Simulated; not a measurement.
# S2, PBE: a self-consistent calculation at fixed positions

Program: an electronic-structure code (development build), plane waves with its own PAW datasets. The system is an isolated atom, molecule or cluster in a periodic box.

## Input

Lengths are in Å, energies in eV and positions fractional. Keys for the starting density, mixing and convergence are left out.

```yaml
crystal:
  lattice:
    - [10.512891, 0.0, 0.0]
    - [0.0, 7.507881, 0.0]
    - [0.0, 0.0, 11.38186]
  atoms:
    - { symbol: S, position: [0.721652, 0.342036, 0.138654] }
    - { symbol: S, position: [0.61697, 0.394854, 0.962278] }
kpoints:
  mp_grid: { grid: [1, 1, 1], shift: [0.0, 0.0, 0.0] }
magnetization:
  spin_polarized: false
scf:
  occupations: { method: fermi_dirac }
  lower_state_search: "off"
hamiltonian:
  pseudopotentials: { kind: paw }
  xc: pbe
basis:
  ecutwfc: 420
```

## Result

- Free energy: -1801.3161 eV per cell, -900.6580 eV per atom (its zero depends on the PAW datasets)
- Energy extrapolated to zero smearing: -1801.1774 eV per cell
- Valence electrons: 12
- k-points at the start of the run: 1
- Spin: not polarised

Electrons near each atom are the smooth valence density's integral over a sphere (radii in Å: S 1.32). The spheres may overlap, only waves up to 11 Å⁻¹ are summed, and the values aren't ionic charges.

| Atom | Electrons |
|---|---|
| S 1 | 4.85 |
| S 2 | 4.85 |

Long-wave Fourier components of the smooth valence density, as its integral over the cell times exp(-iG·r), in electrons:

| h k l | d, Å | Re | Im |
|---|---|---|---|
| 0 0 1 | 11.382 | 9.15 | -3.00 |
| 1 0 0 | 10.513 | -5.12 | 9.22 |
| 1 0 1 | 7.723 | -1.27 | 6.63 |
| 1 0 -1 | 7.723 | -7.46 | 6.90 |
| 0 1 0 | 7.508 | -6.91 | -7.51 |
| 0 1 1 | 6.267 | -7.87 | -4.39 |
| 0 1 -1 | 6.267 | -3.06 | -6.72 |
| 1 1 0 | 6.110 | 9.20 | -2.23 |
| 1 -1 0 | 6.110 | -2.67 | -8.06 |
| 0 0 2 | 5.691 | 3.45 | -2.54 |
| 1 1 1 | 5.383 | 5.84 | -3.62 |
| 1 1 -1 | 5.383 | 8.33 | 0.67 |
| 1 -1 1 | 5.383 | -2.75 | -3.72 |
| 1 -1 -1 | 5.383 | -0.02 | -8.98 |

This state isn't known to be the ground state.
